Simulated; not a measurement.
# Ir2Cl6, a composed functional: a self-consistent calculation at fixed positions

Program: an electronic-structure code (development build), plane waves with its own PAW datasets. The cell is a known structure type with other elements put in, at an estimated volume. It was generated, and needn't be a real material.

## Input

Lengths are in Å, energies in eV and positions fractional. Keys for the starting density, mixing and convergence are left out.

```yaml
crystal:
  lattice:
    - [0.0, -3.551644, 5.23417]
    - [2.878061, -2.081072, -5.23417]
    - [4.072916, 2.081072, 5.23417]
  atoms:
    - { symbol: Ir, position: [0.0, 0.0, 0.0] }
    - { symbol: Ir, position: [0.5, 0.5, 0.5] }
    - { symbol: Cl, position: [0.417, 0.917, 0.75] }
    - { symbol: Cl, position: [0.083, 0.25, 0.75] }
    - { symbol: Cl, position: [0.75, 0.583, 0.75] }
    - { symbol: Cl, position: [0.583, 0.083, 0.25] }
    - { symbol: Cl, position: [0.917, 0.75, 0.25] }
    - { symbol: Cl, position: [0.25, 0.417, 0.25] }
kpoints:
  mp_grid: { grid: [4, 4, 3], shift: [0.5, 0.5, 0.5] }
magnetization:
  spin_polarized: false
scf:
  occupations: { method: fermi_dirac, width: 0.0166 }
  lower_state_search: "off"
hamiltonian:
  pseudopotentials: { kind: paw }
  xc: { exchange: pbe, correlation: pbe }
basis:
  ecutwfc: 420
```

## Result

- Free energy: -30348.5623 eV per cell, -3793.5703 eV per atom (its zero depends on the PAW datasets)
- Energy extrapolated to zero smearing: -30348.5623 eV per cell
- Valence electrons: 76
- k-points at the start of the run: 16
- Spin: not polarised

Electrons near each atom are the smooth valence density's integral over a sphere (radii in Å: Ir 1.40, Cl 1.28). The spheres may overlap, only waves up to 11 Å⁻¹ are summed, and the values aren't ionic charges.

| Atom | Electrons |
|---|---|
| Ir 1 | 15.42 |
| Ir 2 | 15.42 |
| Cl 3 | 6.09 |
| Cl 4 | 6.09 |
| Cl 5 | 6.09 |
| Cl 6 | 6.09 |
| Cl 7 | 6.09 |
| Cl 8 | 6.09 |

Long-wave Fourier components of the smooth valence density, as its integral over the cell times exp(-iG·r), in electrons:

| h k l | d, Å | Re | Im |
|---|---|---|---|
| 1 0 1 | 4.661 | 26.3 | 0.00 |
| 0 1 -1 | 4.661 | 26.3 | 0.00 |
| 1 -1 0 | 4.661 | 26.3 | 0.00 |
| 0 1 1 | 3.447 | 21.9 | 0.00 |
| 1 -1 2 | 3.447 | 21.9 | 0.00 |
| 1 0 -1 | 3.447 | 21.9 | 0.00 |
| 1 1 0 | 3.163 | 9.57 | 0.00 |
| 1 -2 1 | 3.163 | 9.57 | 0.00 |
| 2 -1 1 | 3.163 | 9.57 | 0.00 |
| 0 0 2 | 2.957 | -0.64 | 0.00 |
| 1 1 1 | 2.789 | 16.0 | 0.00 |
| 1 1 -1 | 2.789 | -16.0 | 0.00 |
| 1 -2 0 | 2.789 | -16.0 | 0.00 |
| 1 -2 2 | 2.789 | 16.0 | 0.00 |

This state isn't known to be the ground state.
